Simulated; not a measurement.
# F4S2K3, r2SCAN: a self-consistent calculation at fixed positions

Program: an electronic-structure code (development build), plane waves with its own PAW datasets. The cell is a known structure type with other elements put in, at an estimated volume. It was generated, and needn't be a real material.

## Input

Lengths are in Å, energies in eV and positions fractional. Keys for the starting density, mixing and convergence are left out.

```yaml
crystal:
  lattice:
    - [0.0, 4.113035, 0.0]
    - [4.113035, 0.0, 0.0]
    - [2.056517, 2.056517, -10.074855]
  atoms:
    - { symbol: F, position: [0.9201, 0.4201, 0.1598] }
    - { symbol: F, position: [0.4201, 0.9201, 0.1598] }
    - { symbol: F, position: [0.0799, 0.5799, 0.8402] }
    - { symbol: F, position: [0.5799, 0.0799, 0.8402] }
    - { symbol: S, position: [0.1913, 0.1913, 0.6174] }
    - { symbol: S, position: [0.8087, 0.8087, 0.3826] }
    - { symbol: K, position: [0.0, 0.0, 0.0] }
    - { symbol: K, position: [0.34054, 0.34054, 0.31892] }
    - { symbol: K, position: [0.65946, 0.65946, 0.68108] }
kpoints:
  mp_grid: { grid: [5, 5, 2], shift: [0.5, 0.5, 0.5] }
magnetization:
  spin_polarized: false
scf:
  occupations: { method: fermi_dirac }
  lower_state_search: "off"
hamiltonian:
  pseudopotentials: { kind: paw }
  xc: r2scan
basis:
  ecutwfc: 500
```

## Result

- Free energy: -9675.8466 eV per cell, -1075.0941 eV per atom (its zero depends on the PAW datasets)
- Energy extrapolated to zero smearing: -9675.6310 eV per cell
- Valence electrons: 67
- k-points at the start of the run: 15
- Spin: not polarised

Electrons near each atom are the smooth valence density's integral over a sphere (radii in Å: F 0.96, S 1.32, K 1.40). The spheres may overlap, only waves up to 11 Å⁻¹ are summed, and the values aren't ionic charges.

| Atom | Electrons |
|---|---|
| F 1 | 6.57 |
| F 2 | 6.57 |
| F 3 | 6.57 |
| F 4 | 6.57 |
| S 5 | 4.81 |
| S 6 | 4.81 |
| K 7 | 7.89 |
| K 8 | 7.94 |
| K 9 | 7.94 |

Long-wave Fourier components of the smooth valence density, as its integral over the cell times exp(-iG·r), in electrons:

| h k l | d, Å | Re | Im |
|---|---|---|---|
| 0 0 1 | 10.075 | 8.12 | 0.00 |
| 0 0 2 | 5.037 | -12.2 | 0.00 |
| 0 1 0 | 4.030 | 2.12 | 0.00 |
| 1 0 0 | 4.030 | 2.12 | 0.00 |
| 0 1 1 | 4.030 | 2.12 | 0.00 |
| 1 0 1 | 4.030 | 2.12 | 0.00 |
| 0 1 2 | 3.508 | 11.6 | 0.00 |
| 0 1 -1 | 3.508 | 11.6 | 0.00 |
| 1 0 2 | 3.508 | 11.6 | 0.00 |
| 1 0 -1 | 3.508 | 11.6 | 0.00 |
| 0 0 3 | 3.358 | -3.24 | 0.00 |
| 1 -1 0 | 2.908 | -2.20 | 0.00 |
| 1 1 1 | 2.908 | -2.20 | 0.00 |
| 0 1 3 | 2.878 | 6.50 | 0.00 |

This state isn't known to be the ground state.
